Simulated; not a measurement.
# Lu4I4O4, PBE: a self-consistent calculation at fixed positions

Program: an electronic-structure code (development build), plane waves with its own PAW datasets. The cell is disordered. It was generated, and needn't be a real material.

## Input

Lengths are in Å, energies in eV and positions fractional. Keys for the starting density, mixing and convergence are left out.

```yaml
crystal:
  lattice:
    - [6.279265, 0.420266, -0.412334]
    - [0.493943, 7.347837, 0.231417]
    - [-0.901106, 0.759281, 6.498654]
  atoms:
    - { symbol: Lu, position: [0.253829, 0.99468, 0.554131] }
    - { symbol: Lu, position: [0.319679, 0.516811, 0.500131] }
    - { symbol: Lu, position: [0.886119, 0.736784, 0.036092] }
    - { symbol: Lu, position: [0.878631, 0.367274, 0.746689] }
    - { symbol: I, position: [0.711829, 0.997624, 0.344572] }
    - { symbol: I, position: [0.216942, 0.032354, 0.054926] }
    - { symbol: I, position: [0.370822, 0.660971, 0.944815] }
    - { symbol: I, position: [0.695071, 0.396896, 0.252271] }
    - { symbol: O, position: [0.078234, 0.306552, 0.259577] }
    - { symbol: O, position: [0.894478, 0.6793, 0.471284] }
    - { symbol: O, position: [0.388459, 0.237262, 0.270023] }
    - { symbol: O, position: [0.544739, 0.027367, 0.911981] }
kpoints:
  mp_grid: { grid: [3, 3, 3], shift: [0.0, 0.5, 0.0] }
magnetization:
  spin_polarized: false
scf:
  occupations: { method: fermi_dirac }
  lower_state_search: "off"
hamiltonian:
  pseudopotentials: { kind: paw }
  xc: pbe
basis:
  ecutwfc: 420
```

## Result

- Free energy: -91243.1444 eV per cell, -7603.5954 eV per atom (its zero depends on the PAW datasets)
- Energy extrapolated to zero smearing: -91243.0142 eV per cell
- Valence electrons: 192
- k-points at the start of the run: 14
- Spin: not polarised

Electrons near each atom are the smooth valence density's integral over a sphere (radii in Å: Lu 1.40, I 1.40, O 0.95). The spheres may overlap, only waves up to 11 Å⁻¹ are summed, and the values aren't ionic charges.

| Atom | Electrons |
|---|---|
| Lu 1 | 22.59 |
| Lu 2 | 22.62 |
| Lu 3 | 22.61 |
| Lu 4 | 22.61 |
| I 5 | 15.03 |
| I 6 | 15.10 |
| I 7 | 15.16 |
| I 8 | 15.14 |
| O 9 | 5.41 |
| O 10 | 5.42 |
| O 11 | 5.48 |
| O 12 | 5.43 |

Long-wave Fourier components of the smooth valence density, as its integral over the cell times exp(-iG·r), in electrons:

| h k l | d, Å | Re | Im |
|---|---|---|---|
| 0 1 0 | 7.203 | -5.52 | 3.03 |
| 0 0 1 | 6.391 | -4.51 | -11.5 |
| 1 0 0 | 6.107 | 7.01 | -10.6 |
| 0 1 1 | 5.231 | 3.08 | 12.2 |
| 1 1 0 | 5.082 | 0.39 | -15.1 |
| 1 0 -1 | 4.980 | -0.39 | 10.8 |
| 0 1 -1 | 4.429 | 6.62 | 29.6 |
| 1 -1 0 | 4.325 | -7.91 | -18.6 |
| 1 1 -1 | 4.101 | -38.3 | -11.6 |
| 1 -1 -1 | 4.092 | 12.4 | 10.0 |
| 1 0 1 | 4.007 | 21.6 | 29.8 |
| 1 1 1 | 3.864 | 18.4 | 0.32 |
| 0 2 0 | 3.601 | 30.1 | 6.24 |
| 0 2 1 | 3.388 | -49.5 | -10.0 |

This state isn't known to be the ground state.
